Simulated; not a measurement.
# Rh6As4Yb, PBE: a self-consistent calculation at fixed positions

Program: an electronic-structure code (development build), plane waves with its own PAW datasets. The cell matches entry 1522257 of the Crystallography Open Database, at 1.016 times its volume per atom.

## Input

Lengths are in Å, energies in eV and positions fractional. Keys for the starting density, mixing and convergence are left out.

```yaml
crystal:
  lattice:
    - [7.244539, 0.0, 0.0]
    - [-3.62227, 6.273956, 0.0]
    - [0.0, 0.0, 3.774077]
  atoms:
    - { symbol: Rh, position: [0.1996, 0.8004, 0.5] }
    - { symbol: Rh, position: [0.6008, 0.8004, 0.5] }
    - { symbol: Rh, position: [0.1996, 0.3992, 0.5] }
    - { symbol: As, position: [0.8119, 0.1881, 0.5] }
    - { symbol: As, position: [0.3762, 0.1881, 0.5] }
    - { symbol: As, position: [0.8119, 0.6238, 0.5] }
    - { symbol: As, position: [0.3333, 0.6667, 0.0] }
    - { symbol: Yb, position: [0.0, 0.0, 0.0] }
    - { symbol: Rh, position: [0.5345, 0.4655, 0.0] }
    - { symbol: Rh, position: [0.931, 0.4655, 0.0] }
    - { symbol: Rh, position: [0.5345, 0.069, 0.0] }
kpoints:
  mp_grid: { grid: [3, 3, 5], shift: [0.0, 0.0, 0.0] }
magnetization:
  spin_polarized: false
scf:
  occupations: { method: fermi_dirac }
  lower_state_search: "off"
hamiltonian:
  pseudopotentials: { kind: paw }
  xc: pbe
basis:
  ecutwfc: 420
```

## Result

- Free energy: -71644.1944 eV per cell, -6513.1086 eV per atom (its zero depends on the PAW datasets)
- Energy extrapolated to zero smearing: -71644.0566 eV per cell
- Valence electrons: 186
- k-points at the start of the run: 12
- Spin: not polarised

Electrons near each atom are the smooth valence density's integral over a sphere (radii in Å: Rh 1.40, As 1.40, Yb 1.40). The spheres may overlap, only waves up to 11 Å⁻¹ are summed, and the values aren't ionic charges.

| Atom | Electrons |
|---|---|
| Rh 1 | 16.50 |
| Rh 2 | 16.50 |
| Rh 3 | 16.50 |
| As 4 | 14.45 |
| As 5 | 14.45 |
| As 6 | 14.45 |
| As 7 | 14.64 |
| Yb 8 | 22.09 |
| Rh 9 | 16.41 |
| Rh 10 | 16.41 |
| Rh 11 | 16.41 |

Long-wave Fourier components of the smooth valence density, as its integral over the cell times exp(-iG·r), in electrons:

| h k l | d, Å | Re | Im |
|---|---|---|---|
| 0 1 0 | 6.274 | -3.14 | 3.13 |
| 1 0 0 | 6.274 | -3.14 | -3.13 |
| 1 -1 0 | 6.274 | -3.15 | 3.13 |
| 0 0 1 | 3.774 | -4.38 | 0.00 |
| 1 1 0 | 3.622 | 4.92 | 0.00 |
| 1 -2 0 | 3.622 | 4.92 | 0.01 |
| 2 -1 0 | 3.622 | 4.92 | 0.01 |
| 0 1 1 | 3.234 | 1.52 | -3.41 |
| 0 1 -1 | 3.234 | 1.52 | -3.41 |
| 1 0 1 | 3.234 | 1.52 | 3.41 |
| 1 0 -1 | 3.234 | 1.52 | 3.41 |
| 1 -1 1 | 3.234 | 1.52 | -3.42 |
| 1 -1 -1 | 3.234 | 1.52 | -3.42 |
| 0 2 0 | 3.137 | 9.90 | -8.94 |

This state isn't known to be the ground state.
